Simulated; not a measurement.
# BiEr, PBE: a self-consistent calculation at fixed positions

Program: an electronic-structure code (development build), plane waves with its own PAW datasets. The system is an isolated atom, molecule or cluster in a periodic box.

## Input

Lengths are in Å, energies in eV and positions fractional. Keys for the starting density, mixing and convergence are left out.

```yaml
crystal:
  lattice:
    - [9.035069, 0.0, 0.0]
    - [0.0, 10.130497, 0.0]
    - [0.0, 0.0, 9.757009]
  atoms:
    - { symbol: Bi, position: [0.74412, 0.092515, 0.645739] }
    - { symbol: Er, position: [0.967818, 0.255553, 0.48927] }
kpoints:
  mp_grid: { grid: [1, 1, 1], shift: [0.0, 0.0, 0.0] }
magnetization:
  spin_polarized: false
scf:
  occupations: { method: fermi_dirac }
  lower_state_search: "off"
hamiltonian:
  pseudopotentials: { kind: paw }
  xc: pbe
basis:
  ecutwfc: 420
```

## Result

- Free energy: -24479.4569 eV per cell, -12239.7284 eV per atom (its zero depends on the PAW datasets)
- Energy extrapolated to zero smearing: -24479.0841 eV per cell
- Valence electrons: 37
- k-points at the start of the run: 1
- Spin: not polarised

Electrons near each atom are the smooth valence density's integral over a sphere (radii in Å: Bi 1.40, Er 1.40). The spheres may overlap, only waves up to 11 Å⁻¹ are summed, and the values aren't ionic charges.

| Atom | Electrons |
|---|---|
| Bi 1 | 12.77 |
| Er 2 | 19.95 |

Long-wave Fourier components of the smooth valence density, as its integral over the cell times exp(-iG·r), in electrons:

| h k l | d, Å | Re | Im |
|---|---|---|---|
| 0 1 0 | 10.130 | 11.3 | -28.5 |
| 0 0 1 | 9.757 | -29.2 | 9.95 |
| 1 0 0 | 9.035 | 19.5 | 18.3 |
| 0 1 1 | 7.028 | -1.62 | 33.0 |
| 0 1 -1 | 7.028 | -10.7 | 15.3 |
| 1 1 0 | 6.743 | 10.4 | -7.99 |
| 1 -1 0 | 6.743 | -12.2 | 29.7 |
| 1 0 1 | 6.629 | -28.9 | -13.5 |
| 1 0 -1 | 6.629 | -8.64 | -10.5 |
| 1 1 1 | 5.547 | -16.6 | 17.0 |
| 1 1 -1 | 5.547 | 2.20 | 6.96 |
| 1 -1 1 | 5.547 | 2.11 | -29.7 |
| 1 -1 -1 | 5.547 | 15.4 | -19.1 |
| 0 2 0 | 5.065 | -13.8 | -9.53 |

This state isn't known to be the ground state.
